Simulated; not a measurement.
# Y3F9, r2SCAN: a self-consistent calculation at fixed positions

Program: an electronic-structure code (development build), plane waves with its own PAW datasets. The cell is strained, with displaced atoms. It was generated, and needn't be a real material.

## Input

Lengths are in Å, energies in eV and positions fractional. Keys for the starting density, mixing and convergence are left out.

```yaml
crystal:
  lattice:
    - [5.734055, -0.11756, 0.068314]
    - [-0.11756, 5.709842, -0.033454]
    - [0.068314, -0.033454, 5.778657]
  atoms:
    - { symbol: "Y", position: [0.484581, 0.516139, 0.964705] }
    - { symbol: "Y", position: [0.997363, 0.470998, 0.527359] }
    - { symbol: "Y", position: [0.501895, 0.999143, 0.5087] }
    - { symbol: F, position: [0.49255, 0.515299, 0.480934] }
    - { symbol: F, position: [0.268483, 0.228473, 0.275735] }
    - { symbol: F, position: [0.751864, 0.24143, 0.22179] }
    - { symbol: F, position: [0.771204, 0.771386, 0.265369] }
    - { symbol: F, position: [0.251506, 0.767592, 0.263802] }
    - { symbol: F, position: [0.290312, 0.732673, 0.704602] }
    - { symbol: F, position: [0.749117, 0.762247, 0.742763] }
    - { symbol: F, position: [0.728172, 0.243937, 0.756068] }
    - { symbol: F, position: [0.240599, 0.260658, 0.768885] }
kpoints:
  mp_grid: { grid: [3, 3, 3], shift: [0.0, 0.5, 0.5] }
magnetization:
  spin_polarized: false
scf:
  occupations: { method: fermi_dirac }
  lower_state_search: "off"
hamiltonian:
  pseudopotentials: { kind: paw }
  xc: r2scan
basis:
  ecutwfc: 500
```

## Result

- Free energy: -18888.5103 eV per cell, -1574.0425 eV per atom (its zero depends on the PAW datasets)
- Energy extrapolated to zero smearing: -18888.5103 eV per cell
- Valence electrons: 96
- k-points at the start of the run: 14
- Spin: not polarised

Electrons near each atom are the smooth valence density's integral over a sphere (radii in Å: Y 1.40, F 0.96). The spheres may overlap, only waves up to 11 Å⁻¹ are summed, and the values aren't ionic charges.

| Atom | Electrons |
|---|---|
| Y 1 | 8.49 |
| Y 2 | 8.44 |
| Y 3 | 8.59 |
| F 4 | 6.74 |
| F 5 | 6.72 |
| F 6 | 6.69 |
| F 7 | 6.69 |
| F 8 | 6.71 |
| F 9 | 6.79 |
| F 10 | 6.73 |
| F 11 | 6.74 |
| F 12 | 6.74 |

Long-wave Fourier components of the smooth valence density, as its integral over the cell times exp(-iG·r), in electrons:

| h k l | d, Å | Re | Im |
|---|---|---|---|
| 0 0 1 | 5.777 | -17.3 | 2.49 |
| 1 0 0 | 5.729 | -17.0 | -0.64 |
| 0 1 0 | 5.706 | -12.1 | 0.00 |
| 1 -1 0 | 4.128 | -0.10 | 4.56 |
| 1 0 1 | 4.116 | 0.20 | 0.29 |
| 0 1 -1 | 4.082 | -0.87 | 1.57 |
| 0 1 1 | 4.038 | 0.10 | -7.60 |
| 1 0 -1 | 4.021 | 0.98 | 4.56 |
| 1 1 0 | 3.963 | -0.03 | 0.13 |
| 1 -1 1 | 3.399 | 6.41 | -1.00 |
| 1 -1 -1 | 3.320 | 15.3 | -0.85 |
| 1 1 1 | 3.281 | 11.5 | 0.36 |
| 1 1 -1 | 3.255 | 10.6 | 2.71 |
| 0 0 2 | 2.889 | -22.3 | 1.27 |

This state isn't known to be the ground state.
